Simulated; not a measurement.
# Au2Br6Cs2, PBE: a self-consistent calculation at fixed positions

Program: an electronic-structure code (development build), plane waves with its own PAW datasets. The cell is strained, with displaced atoms. It was generated, and needn't be a real material.

## Input

Lengths are in Å, energies in eV and positions fractional. Keys for the starting density, mixing and convergence are left out.

```yaml
crystal:
  lattice:
    - [0.002979, 7.671765, -0.031351]
    - [7.728502, 0.002979, -0.023841]
    - [3.883113, 3.860217, -5.827636]
  atoms:
    - { symbol: Au, position: [0.016345, 0.031358, 0.008627] }
    - { symbol: Au, position: [0.523394, 0.473406, 0.961996] }
    - { symbol: Br, position: [0.244829, 0.197837, 0.012159] }
    - { symbol: Br, position: [0.197818, 0.786455, 0.022065] }
    - { symbol: Br, position: [0.742729, 0.759072, 0.046263] }
    - { symbol: Br, position: [0.793451, 0.232706, 0.032625] }
    - { symbol: Br, position: [0.734913, 0.724465, 0.550257] }
    - { symbol: Br, position: [0.251592, 0.259418, 0.423965] }
    - { symbol: Cs, position: [0.742356, 0.272378, 0.491413] }
    - { symbol: Cs, position: [0.239879, 0.723249, 0.525615] }
kpoints:
  mp_grid: { grid: [3, 3, 3], shift: [0.5, 0.0, 0.5] }
magnetization:
  spin_polarized: false
scf:
  occupations: { method: fermi_dirac }
  lower_state_search: "off"
hamiltonian:
  pseudopotentials: { kind: paw }
  xc: pbe
basis:
  ecutwfc: 420
```

## Result

- Free energy: -54346.6299 eV per cell, -5434.6630 eV per atom (its zero depends on the PAW datasets)
- Energy extrapolated to zero smearing: -54346.6284 eV per cell
- Valence electrons: 98
- k-points at the start of the run: 14
- Spin: not polarised

Electrons near each atom are the smooth valence density's integral over a sphere (radii in Å: Au 1.40, Br 1.40, Cs 1.40). The spheres may overlap, only waves up to 11 Å⁻¹ are summed, and the values aren't ionic charges.

| Atom | Electrons |
|---|---|
| Au 1 | 18.21 |
| Au 2 | 17.75 |
| Br 3 | 6.39 |
| Br 4 | 6.19 |
| Br 5 | 6.01 |
| Br 6 | 6.24 |
| Br 7 | 6.14 |
| Br 8 | 6.03 |
| Cs 9 | 6.68 |
| Cs 10 | 6.68 |

Long-wave Fourier components of the smooth valence density, as its integral over the cell times exp(-iG·r), in electrons:

| h k l | d, Å | Re | Im |
|---|---|---|---|
| 0 1 1 | 6.450 | 3.08 | -11.7 |
| 1 0 1 | 6.423 | 2.13 | -5.29 |
| 0 1 0 | 6.414 | 0.61 | -5.90 |
| 1 0 0 | 6.375 | 2.85 | 0.87 |
| 0 0 1 | 5.800 | 31.2 | -1.08 |
| 1 1 1 | 5.447 | 28.8 | -1.84 |
| 1 -1 0 | 5.443 | 30.9 | -5.92 |
| 1 1 2 | 3.990 | 28.0 | -2.45 |
| 1 -1 1 | 3.972 | 30.2 | -2.80 |
| 1 -1 -1 | 3.966 | 27.7 | -5.01 |
| 1 1 0 | 3.951 | 28.3 | -5.78 |
| 0 2 1 | 3.864 | 26.2 | 4.50 |
| 2 0 1 | 3.836 | 29.1 | -0.87 |
| 0 1 2 | 3.466 | 10.4 | -11.8 |

This state isn't known to be the ground state.
